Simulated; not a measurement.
# VRb2F6, PBE: a self-consistent calculation at fixed positions

Program: an electronic-structure code (development build), plane waves with its own PAW datasets. The cell is a known structure type with other elements put in, at an estimated volume. It was generated, and needn't be a real material.

## Input

Lengths are in Å, energies in eV and positions fractional. Keys for the starting density, mixing and convergence are left out.

```yaml
crystal:
  lattice:
    - [0.0, 4.27404011, 4.27404011]
    - [4.27404011, 0.0, 4.27404011]
    - [4.27404011, 4.27404011, 0.0]
  atoms:
    - { symbol: V, position: [0.0, 0.0, 0.0], spin: 1.0 }
    - { symbol: Rb, position: [0.25, 0.25, 0.25] }
    - { symbol: Rb, position: [0.75, 0.75, 0.75] }
    - { symbol: F, position: [0.778771353, 0.221228647, 0.221228647] }
    - { symbol: F, position: [0.221228647, 0.778771353, 0.778771353] }
    - { symbol: F, position: [0.221228647, 0.778771353, 0.221228647] }
    - { symbol: F, position: [0.778771353, 0.221228647, 0.778771353] }
    - { symbol: F, position: [0.221228647, 0.221228647, 0.778771353] }
    - { symbol: F, position: [0.778771353, 0.778771353, 0.221228647] }
kpoints:
  mp_grid: { grid: [4, 4, 4], shift: [0.0, 0.0, 0.0] }
magnetization:
  spin_polarized: true
scf:
  occupations: { method: fermi_dirac }
hamiltonian:
  pseudopotentials: { kind: paw }
  xc: pbe
basis:
  ecutwfc: 420
```

## Result

- Free energy: -14307.1546 eV per cell, -1589.6838 eV per atom (its zero depends on the PAW datasets)
- Energy extrapolated to zero smearing: -14307.0604 eV per cell
- Valence electrons: 73
- k-points at the start of the run: 8
- Spin: collinear
- Total spin moment of the cell: about 1.0 μB

Electrons near each atom are the smooth valence density's integral over a sphere (radii in Å: V 1.40, Rb 1.40, F 0.96). The spheres may overlap, only waves up to 11 Å⁻¹ are summed, and the values aren't ionic charges. The spin moments are the program's own, from other spheres that don't overlap.

| Atom | Electrons | Spin moment, μB |
|---|---|---|
| V 1 | 13.38 | 0.79 |
| Rb 2 | 7.45 | 0.00 |
| Rb 3 | 7.45 | 0.00 |
| F 4 | 6.69 | 0.00 |
| F 5 | 6.69 | 0.00 |
| F 6 | 6.69 | 0.00 |
| F 7 | 6.69 | 0.00 |
| F 8 | 6.69 | 0.00 |
| F 9 | 6.69 | 0.00 |

Long-wave Fourier components of the smooth valence density, as its integral over the cell times exp(-iG·r), in electrons:

| h k l | d, Å | Re | Im |
|---|---|---|---|
| 0 0 1 | 4.935 | 17.3 | 0.00 |
| 0 1 0 | 4.935 | 17.3 | 0.00 |
| 1 0 0 | 4.935 | 17.3 | 0.00 |
| 1 1 1 | 4.935 | 17.3 | 0.00 |
| 0 1 1 | 4.274 | 11.5 | 0.00 |
| 1 0 1 | 4.274 | 11.5 | 0.00 |
| 1 1 0 | 4.274 | 11.5 | 0.00 |
| 0 1 -1 | 3.022 | 7.01 | 0.00 |
| 1 0 -1 | 3.022 | 7.01 | 0.00 |
| 1 1 2 | 3.022 | 7.01 | 0.00 |
| 1 2 1 | 3.022 | 7.01 | 0.00 |
| 1 -1 0 | 3.022 | 7.01 | 0.00 |
| 2 1 1 | 3.022 | 7.01 | 0.00 |
| 0 1 2 | 2.577 | 5.66 | 0.00 |

This state isn't known to be the ground state.
